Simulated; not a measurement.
# Si2EuAu2, HSE06: a self-consistent calculation at fixed positions

Program: an electronic-structure code (development build), plane waves with its own PAW datasets. The cell is strained, with displaced atoms. It was generated, and needn't be a real material.

## Input

Lengths are in Å, energies in eV and positions fractional. Keys for the starting density, mixing and convergence are left out.

```yaml
crystal:
  lattice:
    - [0.01515, 4.266705, 0.00947]
    - [4.273559, 0.01515, -0.011465]
    - [2.157656, 2.12994, -4.957484]
  atoms:
    - { symbol: Si, position: [0.374863, 0.337506, 0.235608] }
    - { symbol: Si, position: [0.64347, 0.612729, 0.775294] }
    - { symbol: Eu, position: [0.01057, 0.994122, 0.00404], spin: 7.0 }
    - { symbol: Au, position: [0.756851, 0.201132, 0.547627] }
    - { symbol: Au, position: [0.223502, 0.772071, 0.488517] }
kpoints:
  mp_grid: { grid: [3, 3, 2], shift: [0, 0, 0] }
magnetization:
  spin_polarized: true
scf:
  occupations: { method: fermi_dirac }
hamiltonian:
  pseudopotentials: { kind: paw }
  xc: hse06
basis:
  ecutwfc: 420
```

## Result

The hybrid ran on the mesh above. Its free energy and density were then corrected to a 5×5×4 mesh, by adding the change that a PBE run showed between the two meshes.

- Free energy: -36347.4191 eV per cell, -7269.4838 eV per atom (its zero depends on the PAW datasets)
- Valence electrons: 63
- k-points at the start of the run: 10
- Spin: collinear
- Total spin moment of the cell: about 6.9 μB

Electrons near each atom are the smooth valence density's integral over a sphere (radii in Å: Si 1.40, Eu 1.40, Au 1.40). The spheres may overlap, only waves up to 11 Å⁻¹ are summed, and the values aren't ionic charges. The spin moments are the program's own, from other spheres that don't overlap.

| Atom | Electrons | Spin moment, μB |
|---|---|---|
| Si 1 | 3.77 | -0.01 |
| Si 2 | 3.88 | -0.01 |
| Eu 3 | 14.93 | 6.82 |
| Au 4 | 18.20 | -0.01 |
| Au 5 | 18.24 | -0.01 |

Long-wave Fourier components of the smooth valence density, as its integral over the cell times exp(-iG·r), in electrons:

| h k l | d, Å | Re | Im |
|---|---|---|---|
| 0 0 1 | 4.956 | -16.6 | 3.15 |
| 0 1 1 | 3.932 | 7.69 | -0.22 |
| 1 0 0 | 3.925 | 12.3 | -0.46 |
| 0 1 0 | 3.917 | 15.7 | 0.57 |
| 1 0 1 | 3.913 | 0.60 | -0.39 |
| 1 1 1 | 3.030 | -11.6 | -1.17 |
| 1 -1 0 | 3.009 | -10.4 | -0.99 |
| 0 1 2 | 2.621 | 6.04 | 0.36 |
| 1 0 -1 | 2.618 | 11.0 | -0.08 |
| 0 1 -1 | 2.607 | 1.29 | -0.92 |
| 1 0 2 | 2.607 | 18.2 | -2.61 |
| 1 1 2 | 2.586 | 28.4 | -2.25 |
| 1 1 0 | 2.584 | 28.1 | 2.64 |
| 1 -1 -1 | 2.580 | 28.4 | 1.14 |

This state isn't known to be the ground state.
